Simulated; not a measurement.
# Eu6Ru2C7, PBE: a self-consistent calculation at fixed positions

Program: an electronic-structure code (development build), plane waves with its own PAW datasets. The cell is a crystal's, with a point defect. It was generated, and needn't be a real material.

## Input

Lengths are in Å, energies in eV and positions fractional. Keys for the starting density, mixing and convergence are left out.

```yaml
crystal:
  lattice:
    - [0.012413, 4.966585, 0.014981]
    - [7.016934, -2.465563, -0.008167]
    - [1.879527, -0.016636, -7.06885]
  atoms:
    - { symbol: Eu, position: [0.4945, 0.997742, 0.002418] }
    - { symbol: Eu, position: [0.503306, 0.99926, 0.495118] }
    - { symbol: Eu, position: [0.186898, 0.378046, 0.907684] }
    - { symbol: Eu, position: [0.815992, 0.618421, 0.089005] }
    - { symbol: Eu, position: [0.191398, 0.381603, 0.40675] }
    - { symbol: Eu, position: [0.809607, 0.619089, 0.584783] }
    - { symbol: Ru, position: [0.989821, 0.998076, 0.732974] }
    - { symbol: Ru, position: [0.002568, 0.001186, 0.262565] }
    - { symbol: C, position: [0.529009, 0.740977, 0.316688] }
    - { symbol: C, position: [0.205626, 0.739957, 0.314503] }
    - { symbol: C, position: [0.46322, 0.258701, 0.685249] }
    - { symbol: C, position: [0.52445, 0.734114, 0.815866] }
    - { symbol: C, position: [0.784263, 0.259956, 0.184491] }
    - { symbol: C, position: [0.468877, 0.259345, 0.185782] }
    - { symbol: C, position: [0.201946, 0.738495, 0.820661] }
kpoints:
  mp_grid: { grid: [4, 3, 3], shift: [0.0, 0.5, 0.5] }
magnetization:
  spin_polarized: false
scf:
  occupations: { method: fermi_dirac }
  lower_state_search: "off"
hamiltonian:
  pseudopotentials: { kind: paw }
  xc: pbe
basis:
  ecutwfc: 420
```

## Result

- Free energy: -66073.2553 eV per cell, -4404.8837 eV per atom (its zero depends on the PAW datasets)
- Energy extrapolated to zero smearing: -66071.1168 eV per cell
- Valence electrons: 162
- k-points at the start of the run: 19
- Spin: not polarised

Electrons near each atom are the smooth valence density's integral over a sphere (radii in Å: Eu 1.40, Ru 1.40, C 1.06). The spheres may overlap, only waves up to 11 Å⁻¹ are summed, and the values aren't ionic charges.

| Atom | Electrons |
|---|---|
| Eu 1 | 14.83 |
| Eu 2 | 14.87 |
| Eu 3 | 14.84 |
| Eu 4 | 14.86 |
| Eu 5 | 14.85 |
| Eu 6 | 14.84 |
| Ru 7 | 14.91 |
| Ru 8 | 14.95 |
| C 9 | 3.74 |
| C 10 | 3.76 |
| C 11 | 3.45 |
| C 12 | 3.71 |
| C 13 | 3.79 |
| C 14 | 3.78 |
| C 15 | 3.72 |

Long-wave Fourier components of the smooth valence density, as its integral over the cell times exp(-iG·r), in electrons:

| h k l | d, Å | Re | Im |
|---|---|---|---|
| 0 0 1 | 7.069 | -1.29 | -4.52 |
| 0 1 0 | 6.787 | 13.4 | 3.73 |
| 0 1 1 | 5.679 | -5.56 | -1.68 |
| 1 0 0 | 4.674 | 9.15 | -3.01 |
| 1 -1 0 | 4.654 | 12.1 | -0.59 |
| 0 1 -1 | 4.367 | 0.45 | -1.24 |
| 1 -1 -1 | 4.067 | -3.62 | -3.99 |
| 1 0 1 | 4.056 | 0.65 | -0.26 |
| 1 0 -1 | 3.758 | -2.91 | 0.46 |
| 1 -1 1 | 3.730 | -4.40 | 3.03 |
| 0 0 2 | 3.534 | 6.26 | 2.62 |
| 0 1 2 | 3.528 | 0.50 | -1.44 |
| 0 2 1 | 3.422 | -3.38 | 2.01 |
| 0 2 0 | 3.393 | 27.3 | -0.15 |

This state isn't known to be the ground state.
